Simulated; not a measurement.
# Rh3Ge2Ca4, PBE: a self-consistent calculation at fixed positions

Program: an electronic-structure code (development build), plane waves with its own PAW datasets. The cell is a crystal's, with a point defect. It was generated, and needn't be a real material.

## Input

Lengths are in Å, energies in eV and positions fractional. Keys for the starting density, mixing and convergence are left out.

```yaml
crystal:
  lattice:
    - [-4.889199, -0.003671, 2.681474]
    - [0.011082, 0.066093, 5.382899]
    - [0.061724, 7.669333, 2.782486]
  atoms:
    - { symbol: Rh, position: [0.815848, 0.568474, 0.228904] }
    - { symbol: Rh, position: [0.190693, 0.59794, 0.764107] }
    - { symbol: Rh, position: [0.63083, 0.669657, 0.767996] }
    - { symbol: Ge, position: [0.006209, 0.390021, 0.994781] }
    - { symbol: Ge, position: [0.464914, 0.627564, 0.479019] }
    - { symbol: Ca, position: [0.882457, 0.945299, 0.424351] }
    - { symbol: Ca, position: [0.132252, 0.236203, 0.576368] }
    - { symbol: Ca, position: [0.681532, 0.007931, 0.904059] }
    - { symbol: Ca, position: [0.331833, 0.674142, 0.077709] }
kpoints:
  mp_grid: { grid: [4, 4, 3], shift: [0.5, 0.5, 0.0] }
magnetization:
  spin_polarized: false
scf:
  occupations: { method: gaussian, width: 0.0384 }
  lower_state_search: "off"
hamiltonian:
  pseudopotentials: { kind: paw }
  xc: pbe
basis:
  ecutwfc: 420
```

## Result

- Free energy: -35069.6830 eV per cell, -3896.6314 eV per atom (its zero depends on the PAW datasets)
- Energy extrapolated to zero smearing: -35069.6801 eV per cell
- Valence electrons: 119
- k-points at the start of the run: 24
- Spin: not polarised

Electrons near each atom are the smooth valence density's integral over a sphere (radii in Å: Rh 1.40, Ge 1.40, Ca 1.40). The spheres may overlap, only waves up to 11 Å⁻¹ are summed, and the values aren't ionic charges.

| Atom | Electrons |
|---|---|
| Rh 1 | 16.36 |
| Rh 2 | 16.51 |
| Rh 3 | 16.32 |
| Ge 4 | 13.46 |
| Ge 5 | 12.93 |
| Ca 6 | 8.51 |
| Ca 7 | 8.51 |
| Ca 8 | 8.70 |
| Ca 9 | 8.55 |

Long-wave Fourier components of the smooth valence density, as its integral over the cell times exp(-iG·r), in electrons:

| h k l | d, Å | Re | Im |
|---|---|---|---|
| 0 0 1 | 7.634 | 4.78 | 15.4 |
| 1 0 0 | 4.894 | 5.38 | 6.95 |
| 0 1 1 | 4.549 | -13.1 | -4.79 |
| 1 1 1 | 4.517 | -23.5 | 0.96 |
| 1 1 0 | 4.482 | -7.82 | -14.7 |
| 0 1 0 | 4.477 | -35.9 | 28.1 |
| 1 0 -1 | 4.148 | -4.46 | 11.8 |
| 1 0 1 | 4.093 | 20.4 | -3.97 |
| 0 0 2 | 3.817 | -1.91 | 6.07 |
| 0 1 2 | 3.512 | 9.42 | -10.6 |
| 1 1 2 | 3.481 | -1.95 | 0.38 |
| 1 1 -1 | 3.432 | -5.99 | 2.74 |
| 0 1 -1 | 3.414 | -2.39 | -1.83 |
| 1 0 -2 | 3.032 | 14.1 | -7.23 |

This state isn't known to be the ground state.
